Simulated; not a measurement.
# GeCd3Ba3F2, PBE: a self-consistent calculation at fixed positions

Program: an electronic-structure code (development build), plane waves with its own PAW datasets. The system is an isolated atom, molecule or cluster in a periodic box.

## Input

Lengths are in Å, energies in eV and positions fractional. Keys for the starting density, mixing and convergence are left out.

```yaml
crystal:
  lattice:
    - [14.335501, 0.0, 0.0]
    - [0.0, 13.817633, 0.0]
    - [0.0, 0.0, 15.356136]
  atoms:
    - { symbol: Ge, position: [0.512405225, 0.54161904, 0.47102238] }
    - { symbol: Cd, position: [0.680535074, 0.569818854, 0.413135277] }
    - { symbol: Cd, position: [0.523632899, 0.508840598, 0.298231906] }
    - { symbol: Cd, position: [0.411199669, 0.668561912, 0.384755366] }
    - { symbol: Ba, position: [0.64426741, 0.515642568, 0.655023033] }
    - { symbol: F, position: [0.47915809, 0.50635927, 0.701768094] }
    - { symbol: Ba, position: [0.424473865, 0.331438088, 0.653707989] }
    - { symbol: Ba, position: [0.319464926, 0.411867186, 0.428582059] }
    - { symbol: F, position: [0.589029139, 0.356892108, 0.612996751] }
kpoints:
  mp_grid: { grid: [1, 1, 1], shift: [0.0, 0.0, 0.0] }
magnetization:
  spin_polarized: false
scf:
  occupations: { method: fermi_dirac }
  lower_state_search: "off"
hamiltonian:
  pseudopotentials: { kind: paw }
  xc: pbe
basis:
  ecutwfc: 420
```

## Result

- Free energy: -48523.1641 eV per cell, -5391.4627 eV per atom (its zero depends on the PAW datasets)
- Energy extrapolated to zero smearing: -48522.9827 eV per cell
- Valence electrons: 118
- k-points at the start of the run: 1
- Spin: not polarised

Electrons near each atom are the smooth valence density's integral over a sphere (radii in Å: Ge 1.40, Cd 1.40, Ba 1.40, F 0.96). The spheres may overlap, only waves up to 11 Å⁻¹ are summed, and the values aren't ionic charges.

| Atom | Electrons |
|---|---|
| Ge 1 | 12.86 |
| Cd 2 | 18.71 |
| Cd 3 | 18.69 |
| Cd 4 | 18.67 |
| Ba 5 | 7.36 |
| F 6 | 6.66 |
| Ba 7 | 7.32 |
| Ba 8 | 7.32 |
| F 9 | 6.68 |

Long-wave Fourier components of the smooth valence density, as its integral over the cell times exp(-iG·r), in electrons:

| h k l | d, Å | Re | Im |
|---|---|---|---|
| 0 0 1 | 15.356 | -77.6 | -22.2 |
| 1 0 0 | 14.335 | -89.1 | 8.76 |
| 0 1 0 | 13.818 | -93.3 | 13.0 |
| 1 0 1 | 10.479 | 53.7 | 9.85 |
| 1 0 -1 | 10.479 | 57.6 | -22.1 |
| 0 1 1 | 10.271 | 84.0 | 7.89 |
| 0 1 -1 | 10.271 | 36.1 | -30.3 |
| 1 1 0 | 9.949 | 66.3 | -23.8 |
| 1 -1 0 | 9.949 | 74.4 | -4.41 |
| 1 1 1 | 8.350 | -59.0 | 2.74 |
| 1 1 -1 | 8.350 | -19.2 | 33.8 |
| 1 -1 1 | 8.350 | -27.6 | -11.6 |
| 1 -1 -1 | 8.350 | -64.9 | 14.0 |
| 0 0 2 | 7.678 | 2.87 | 30.7 |

This state isn't known to be the ground state.
